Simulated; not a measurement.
# FeAgCs2Cl6, PBE +U: a self-consistent calculation at fixed positions

Program: an electronic-structure code (development build), plane waves with its own PAW datasets. The cell is a known structure type with other elements put in, at an estimated volume. It was generated, and needn't be a real material.

## Input

Lengths are in Å, energies in eV and positions fractional. Keys for the starting density, mixing and convergence are left out.

```yaml
crystal:
  lattice:
    - [0.0, 5.07021739, 5.07021739]
    - [5.07021739, 0.0, 5.07021739]
    - [5.07021739, 5.07021739, 0.0]
  atoms:
    - { symbol: Fe, position: [0.0, 0.0, 0.0], spin: -2.0 }
    - { symbol: Ag, position: [0.5, 0.5, 0.5] }
    - { symbol: Cs, position: [0.25, 0.25, 0.25] }
    - { symbol: Cs, position: [0.75, 0.75, 0.75] }
    - { symbol: Cl, position: [0.771191528, 0.228808472, 0.228808472] }
    - { symbol: Cl, position: [0.228808472, 0.771191528, 0.771191528] }
    - { symbol: Cl, position: [0.228808472, 0.771191528, 0.228808472] }
    - { symbol: Cl, position: [0.771191528, 0.228808472, 0.771191528] }
    - { symbol: Cl, position: [0.228808472, 0.228808472, 0.771191528] }
    - { symbol: Cl, position: [0.771191528, 0.771191528, 0.228808472] }
kpoints:
  mp_grid: { grid: [3, 3, 3], shift: [0.0, 0.0, 0.0] }
magnetization:
  spin_polarized: true
scf:
  occupations: { method: gaussian, width: 0.0528 }
  lower_state_search: "off"
hamiltonian:
  pseudopotentials: { kind: paw }
  xc: pbe
  hubbard:
    projectors: all-electron-ortho-atomic
    sites: [{ species: Fe, l: d, u_eff: 3.23 }]
basis:
  ecutwfc: 420
```

## Result

- Free energy: -29900.2039 eV per cell, -2990.0204 eV per atom (its zero depends on the PAW datasets)
- Valence electrons: 95
- Spin: collinear
- Total spin moment of the cell: about -5.0 μB

Electrons near each atom are the smooth valence density's integral over a sphere (radii in Å: Fe 1.40, Ag 1.40, Cs 1.40, Cl 1.28). The spheres may overlap, only waves up to 11 Å⁻¹ are summed, and the values aren't ionic charges. The spin moments are the program's own, from other spheres that don't overlap.

| Atom | Electrons | Spin moment, μB |
|---|---|---|
| Fe 1 | 15.46 | -3.87 |
| Ag 2 | 17.82 | -0.09 |
| Cs 3 | 6.70 | 0.00 |
| Cs 4 | 6.70 | 0.00 |
| Cl 5 | 6.27 | -0.10 |
| Cl 6 | 6.27 | -0.10 |
| Cl 7 | 6.27 | -0.10 |
| Cl 8 | 6.27 | -0.10 |
| Cl 9 | 6.27 | -0.10 |
| Cl 10 | 6.27 | -0.10 |

Eigenvalues of the Hubbard occupation matrices (spin up; spin down):

- Fe 1 3d: 0.10 0.10 0.10 0.37 0.37; 0.99 0.99 1.00 1.00 1.00

Long-wave Fourier components of the smooth valence density, as its integral over the cell times exp(-iG·r), in electrons:

| h k l | d, Å | Re | Im |
|---|---|---|---|
| 0 0 1 | 5.855 | 2.10 | 0.00 |
| 0 1 0 | 5.855 | 2.10 | 0.00 |
| 1 0 0 | 5.855 | 2.10 | 0.00 |
| 1 1 1 | 5.855 | 2.10 | 0.00 |
| 0 1 1 | 5.070 | 29.6 | 0.00 |
| 1 0 1 | 5.070 | 29.6 | 0.00 |
| 1 1 0 | 5.070 | 29.6 | 0.00 |
| 0 1 -1 | 3.585 | 26.2 | 0.00 |
| 1 0 -1 | 3.585 | 26.2 | 0.00 |
| 1 1 2 | 3.585 | 26.2 | 0.00 |
| 1 2 1 | 3.585 | 26.2 | 0.00 |
| 1 -1 0 | 3.585 | 26.2 | 0.00 |
| 2 1 1 | 3.585 | 26.2 | 0.00 |
| 0 1 2 | 3.058 | -2.47 | 0.00 |

This state isn't known to be the ground state.
